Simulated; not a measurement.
# B2Ru3Sm, PBE: a self-consistent calculation at fixed positions

Program: an electronic-structure code (development build), plane waves with its own PAW datasets. The cell matches entry 1510820 of the Crystallography Open Database, at 1.010 times its volume per atom.

## Input

Lengths are in Å, energies in eV and positions fractional. Keys for the starting density, mixing and convergence are left out.

```yaml
crystal:
  lattice:
    - [5.554965, 0.0, 0.0]
    - [-2.777483, 4.810744, 0.0]
    - [0.0, 0.0, 3.007267]
  atoms:
    - { symbol: B, position: [0.3333, 0.6667, 0.0] }
    - { symbol: B, position: [0.6666, 0.3333, 0.0] }
    - { symbol: Ru, position: [0.5, 0.0, 0.5] }
    - { symbol: Ru, position: [0.5, 0.5, 0.5] }
    - { symbol: Ru, position: [0.0, 0.5, 0.5] }
    - { symbol: Sm, position: [0.0, 0.0, 0.0] }
kpoints:
  mp_grid: { grid: [4, 4, 6], shift: [0.0, 0.0, 0.0] }
magnetization:
  spin_polarized: false
scf:
  occupations: { method: fermi_dirac }
  lower_state_search: "off"
hamiltonian:
  pseudopotentials: { kind: paw }
  xc: pbe
basis:
  ecutwfc: 420
```

## Result

- Free energy: -26190.8779 eV per cell, -4365.1463 eV per atom (its zero depends on the PAW datasets)
- Energy extrapolated to zero smearing: -26190.5346 eV per cell
- Valence electrons: 70
- k-points at the start of the run: 28
- Spin: not polarised

Electrons near each atom are the smooth valence density's integral over a sphere (radii in Å: B 1.15, Ru 1.40, Sm 1.40). The spheres may overlap, only waves up to 11 Å⁻¹ are summed, and the values aren't ionic charges.

| Atom | Electrons |
|---|---|
| B 1 | 3.14 |
| B 2 | 3.14 |
| Ru 3 | 15.46 |
| Ru 4 | 15.46 |
| Ru 5 | 15.46 |
| Sm 6 | 13.82 |

Long-wave Fourier components of the smooth valence density, as its integral over the cell times exp(-iG·r), in electrons:

| h k l | d, Å | Re | Im |
|---|---|---|---|
| 0 1 0 | 4.811 | -3.01 | 0.00 |
| 1 0 0 | 4.811 | -3.01 | 0.00 |
| 1 -1 0 | 4.811 | -3.01 | 0.00 |
| 0 0 1 | 3.007 | -17.5 | 0.00 |
| 1 1 0 | 2.777 | 1.27 | 0.00 |
| 1 -2 0 | 2.777 | 1.27 | 0.00 |
| 2 -1 0 | 2.777 | 1.27 | 0.00 |
| 0 1 1 | 2.550 | 14.3 | 0.00 |
| 0 1 -1 | 2.550 | 14.3 | 0.00 |
| 1 0 1 | 2.550 | 14.3 | 0.00 |
| 1 0 -1 | 2.550 | 14.3 | 0.00 |
| 1 -1 1 | 2.550 | 14.3 | 0.00 |
| 1 -1 -1 | 2.550 | 14.3 | 0.00 |
| 0 2 0 | 2.405 | 28.4 | 0.00 |

This state isn't known to be the ground state.
